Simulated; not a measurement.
# K3GaF6, PBE0: a self-consistent calculation at fixed positions

Program: an electronic-structure code (development build), plane waves with its own PAW datasets. The cell is strained, with displaced atoms. It was generated, and needn't be a real material.

## Input

Lengths are in Å, energies in eV and positions fractional. Keys for the starting density, mixing and convergence are left out.

```yaml
crystal:
  lattice:
    - [0.067281, 4.327656, 4.302454]
    - [4.370745, 0.064318, 4.305417]
    - [4.380773, 4.340646, 0.05429]
  atoms:
    - { symbol: K, position: [0.248254, 0.245382, 0.250281] }
    - { symbol: K, position: [0.750708, 0.751511, 0.750585] }
    - { symbol: K, position: [0.993537, 0.008193, 0.999309] }
    - { symbol: Ga, position: [0.497526, 0.506088, 0.499551] }
    - { symbol: F, position: [0.71694, 0.289312, 0.291161] }
    - { symbol: F, position: [0.297767, 0.706933, 0.288176] }
    - { symbol: F, position: [0.283937, 0.71385, 0.719092] }
    - { symbol: F, position: [0.710819, 0.289157, 0.714754] }
    - { symbol: F, position: [0.293481, 0.291488, 0.709549] }
    - { symbol: F, position: [0.702969, 0.713945, 0.296089] }
kpoints:
  mp_grid: { grid: [2, 2, 2], shift: [0, 0, 0] }
magnetization:
  spin_polarized: false
scf:
  occupations: { method: cold, width: 0.2352 }
hamiltonian:
  pseudopotentials: { kind: paw }
  xc: pbe0
basis:
  ecutwfc: 420
```

## Result

The hybrid ran on the mesh above. Its free energy and density were then corrected to a 4×4×4 mesh, by adding the change that a PBE run showed between the two meshes.

- Free energy: -13260.8956 eV per cell, -1326.0896 eV per atom (its zero depends on the PAW datasets)
- Valence electrons: 82
- k-points at the start of the run: 8
- Spin: not polarised

Electrons near each atom are the smooth valence density's integral over a sphere (radii in Å: K 1.40, Ga 1.40, F 0.96). The spheres may overlap, only waves up to 11 Å⁻¹ are summed, and the values aren't ionic charges.

| Atom | Electrons |
|---|---|
| K 1 | 7.81 |
| K 2 | 7.82 |
| K 3 | 7.94 |
| Ga 4 | 14.49 |
| F 5 | 6.79 |
| F 6 | 6.82 |
| F 7 | 6.79 |
| F 8 | 6.79 |
| F 9 | 6.81 |
| F 10 | 6.82 |

Long-wave Fourier components of the smooth valence density, as its integral over the cell times exp(-iG·r), in electrons:

| h k l | d, Å | Re | Im |
|---|---|---|---|
| 1 1 1 | 5.044 | -14.1 | 0.47 |
| 0 0 1 | 4.960 | -13.3 | 0.20 |
| 0 1 0 | 4.945 | -13.2 | 0.08 |
| 1 0 0 | 4.941 | -13.7 | 0.18 |
| 0 1 1 | 4.341 | 18.0 | -0.69 |
| 1 0 1 | 4.301 | 18.3 | 0.34 |
| 1 1 0 | 4.276 | 18.4 | -0.76 |
| 1 1 2 | 3.083 | 15.8 | 0.55 |
| 1 2 1 | 3.067 | 15.9 | 0.20 |
| 2 1 1 | 3.051 | 16.2 | 0.36 |
| 1 -1 0 | 3.029 | 15.7 | 1.51 |
| 1 0 -1 | 3.027 | 15.8 | -0.41 |
| 0 1 -1 | 3.015 | 15.8 | -0.49 |
| 1 2 2 | 2.637 | -1.27 | -0.18 |

This state isn't known to be the ground state.
